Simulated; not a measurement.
# Ru4Lu2, PBE with spin-orbit coupling: a self-consistent calculation at fixed positions

Program: an electronic-structure code (development build), plane waves with its own PAW datasets. The cell is a known structure type with other elements put in, at an estimated volume. It was generated, and needn't be a real material.

## Input

Lengths are in Å, energies in eV and positions fractional. Keys for the starting density, mixing and convergence are left out.

```yaml
crystal:
  lattice:
    - [0.0, 3.71087, 3.71087]
    - [3.71087, 0.0, 3.71087]
    - [3.71087, 3.71087, 0.0]
  atoms:
    - { symbol: Ru, position: [0.625, 0.625, 0.625] }
    - { symbol: Ru, position: [0.125, 0.625, 0.625] }
    - { symbol: Ru, position: [0.625, 0.625, 0.125] }
    - { symbol: Ru, position: [0.625, 0.125, 0.625] }
    - { symbol: Lu, position: [0.0, 0.0, 0.0] }
    - { symbol: Lu, position: [0.25, 0.25, 0.25] }
kpoints:
  mp_grid: { grid: [4, 4, 4], shift: [0.0, 0.0, 0.0] }
magnetization:
  noncollinear: true
  spin_orbit: true
scf:
  occupations: { method: fermi_dirac }
hamiltonian:
  pseudopotentials: { kind: paw_fr }
  xc: pbe
basis:
  ecutwfc: 420
```

## Result

- Free energy: -53022.1355 eV per cell, -8837.0226 eV per atom (its zero depends on the PAW datasets)
- Energy extrapolated to zero smearing: -53022.0109 eV per cell
- Valence electrons: 114
- k-points at the start of the run: 8
- Spin: spinor wavefunctions, with every site's spin moment under 0.01 μB

Electrons near each atom are the smooth valence density's integral over a sphere (radii in Å: Ru 1.40, Lu 1.40). The spheres may overlap, only waves up to 11 Å⁻¹ are summed, and the values aren't ionic charges.

| Atom | Electrons |
|---|---|
| Ru 1 | 15.34 |
| Ru 2 | 15.34 |
| Ru 3 | 15.34 |
| Ru 4 | 15.34 |
| Lu 5 | 23.02 |
| Lu 6 | 23.02 |

Long-wave Fourier components of the smooth valence density, as the integral over the cell of the density times exp(-iG·r), in electrons:

| h k l | d, Å | Re | Im |
|---|---|---|---|
| 0 0 1 | 4.285 | 2.89 | -2.89 |
| 0 1 0 | 4.285 | 2.89 | -2.89 |
| 1 0 0 | 4.285 | 2.89 | -2.89 |
| 1 1 1 | 4.285 | 2.89 | 2.89 |
| 0 1 -1 | 2.624 | 31.4 | 0.00 |
| 1 0 -1 | 2.624 | 31.4 | 0.00 |
| 1 1 2 | 2.624 | 31.4 | 0.00 |
| 1 2 1 | 2.624 | 31.4 | 0.00 |
| 1 -1 0 | 2.624 | 31.4 | 0.00 |
| 2 1 1 | 2.624 | 31.4 | 0.00 |
| 0 1 2 | 2.238 | 23.7 | 23.7 |
| 0 2 1 | 2.238 | 23.7 | 23.7 |
| 1 0 2 | 2.238 | 23.7 | 23.7 |
| 1 1 -1 | 2.238 | 23.7 | -23.7 |

This state isn't known to be the ground state.
